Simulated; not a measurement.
# YRh2Si2, PBE: a self-consistent calculation at fixed positions

Program: an electronic-structure code (development build), plane waves with its own PAW datasets. The cell is a known structure type with other elements put in, at an estimated volume. It was generated, and needn't be a real material.

## Input

Lengths are in Å, energies in eV and positions fractional. Keys for the starting density, mixing and convergence are left out.

```yaml
crystal:
  lattice:
    - [0.0, 4.200145, 0.0]
    - [4.200145, 0.0, 0.0]
    - [2.100073, 2.100073, -4.81955]
  atoms:
    - { symbol: "Y", position: [0.0, 0.0, 0.0] }
    - { symbol: Rh, position: [0.75, 0.25, 0.5] }
    - { symbol: Rh, position: [0.25, 0.75, 0.5] }
    - { symbol: Si, position: [0.375, 0.375, 0.25] }
    - { symbol: Si, position: [0.625, 0.625, 0.75] }
kpoints:
  mp_grid: { grid: [5, 5, 4], shift: [0.5, 0.5, 0.0] }
magnetization:
  spin_polarized: false
scf:
  occupations: { method: fermi_dirac }
  lower_state_search: "off"
hamiltonian:
  pseudopotentials: { kind: paw }
  xc: pbe
basis:
  ecutwfc: 420
```

## Result

- Free energy: -17931.5749 eV per cell, -3586.3150 eV per atom (its zero depends on the PAW datasets)
- Energy extrapolated to zero smearing: -17931.5254 eV per cell
- Valence electrons: 53
- k-points at the start of the run: 33
- Spin: not polarised

Electrons near each atom are the smooth valence density's integral over a sphere (radii in Å: Y 1.40, Rh 1.40, Si 1.40). The spheres may overlap, only waves up to 11 Å⁻¹ are summed, and the values aren't ionic charges.

| Atom | Electrons |
|---|---|
| Y 1 | 8.81 |
| Rh 2 | 16.49 |
| Rh 3 | 16.49 |
| Si 4 | 3.79 |
| Si 5 | 3.79 |

Long-wave Fourier components of the smooth valence density, as its integral over the cell times exp(-iG·r), in electrons:

| h k l | d, Å | Re | Im |
|---|---|---|---|
| 0 0 1 | 4.820 | -20.2 | 0.00 |
| 0 1 1 | 3.850 | 4.05 | 0.00 |
| 1 0 0 | 3.850 | 4.06 | 0.00 |
| 0 1 0 | 3.850 | 4.06 | 0.00 |
| 1 0 1 | 3.850 | 4.05 | 0.00 |
| 1 1 1 | 2.970 | -14.1 | 0.00 |
| 1 -1 0 | 2.970 | -14.1 | 0.00 |
| 1 0 -1 | 2.552 | 5.05 | 0.00 |
| 0 1 2 | 2.552 | 5.05 | 0.00 |
| 0 1 -1 | 2.552 | 5.05 | 0.00 |
| 1 0 2 | 2.552 | 5.05 | 0.00 |
| 1 1 0 | 2.528 | 22.3 | 0.00 |
| 1 -1 -1 | 2.528 | 22.3 | 0.00 |
| 1 1 2 | 2.528 | 22.3 | 0.00 |

This state isn't known to be the ground state.
